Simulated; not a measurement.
# BGeO4Li, r2SCAN: a self-consistent calculation at fixed positions

Program: an electronic-structure code (development build), plane waves with its own PAW datasets. The cell is a slab in vacuum. It was generated, and needn't be a real material.

## Input

Lengths are in Å, energies in eV and positions fractional. Keys for the starting density, mixing and convergence are left out.

```yaml
crystal:
  lattice:
    - [8.092378, 0.0, 0.0]
    - [1.340138, -4.300645, 0.0]
    - [0.0, 0.0, 12.605031]
  atoms:
    - { symbol: B, position: [0.875125, 0.02768, 0.141242] }
    - { symbol: Ge, position: [0.612317, 0.64782, 0.061609] }
    - { symbol: O, position: [0.673016, 0.364852, 0.146311] }
    - { symbol: O, position: [0.43206, 0.020825, 0.066296] }
    - { symbol: O, position: [0.787031, 0.806318, 0.028627] }
    - { symbol: O, position: [0.063579, 0.16726, 0.110907] }
    - { symbol: Li, position: [0.972099, 0.953299, 0.023806] }
kpoints:
  mp_grid: { grid: [3, 4, 1], shift: [0.0, 0.5, 0.0] }
magnetization:
  spin_polarized: false
scf:
  occupations: { method: fermi_dirac, width: 0.0718 }
  lower_state_search: "off"
hamiltonian:
  pseudopotentials: { kind: paw }
  xc: r2scan
basis:
  ecutwfc: 500
```

## Result

- Free energy: -6927.8137 eV per cell, -989.6877 eV per atom (its zero depends on the PAW datasets)
- Energy extrapolated to zero smearing: -6927.7996 eV per cell
- Valence electrons: 44
- k-points at the start of the run: 6
- Spin: not polarised

Electrons near each atom are the smooth valence density's integral over a sphere (radii in Å: B 1.15, Ge 1.40, O 0.95, Li 1.40). The spheres may overlap, only waves up to 11 Å⁻¹ are summed, and the values aren't ionic charges.

| Atom | Electrons |
|---|---|
| B 1 | 2.17 |
| Ge 2 | 14.22 |
| O 3 | 5.74 |
| O 4 | 5.42 |
| O 5 | 5.63 |
| O 6 | 5.39 |
| Li 7 | 4.17 |

Long-wave Fourier components of the smooth valence density, as the integral over the cell of the density times exp(-iG·r), in electrons:

| h k l | d, Å | Re | Im |
|---|---|---|---|
| 0 0 1 | 12.605 | 36.5 | -19.8 |
| 1 0 0 | 7.726 | -6.84 | 16.4 |
| 1 0 1 | 6.587 | 0.50 | 16.0 |
| 1 0 -1 | 6.587 | -13.3 | 11.0 |
| 0 0 2 | 6.303 | 19.4 | -29.1 |
| 1 0 2 | 4.884 | 4.40 | 12.1 |
| 1 0 -2 | 4.884 | -14.5 | 2.61 |
| 1 1 0 | 4.347 | -1.25 | -14.3 |
| 0 1 0 | 4.301 | 3.46 | 4.83 |
| 0 0 3 | 4.202 | 3.55 | -26.2 |
| 1 1 1 | 4.110 | -11.1 | -14.5 |
| 1 1 -1 | 4.110 | 4.40 | -9.01 |
| 0 1 1 | 4.070 | 1.26 | 6.46 |
| 0 1 -1 | 4.070 | 5.84 | 7.19 |

This state isn't known to be the ground state.
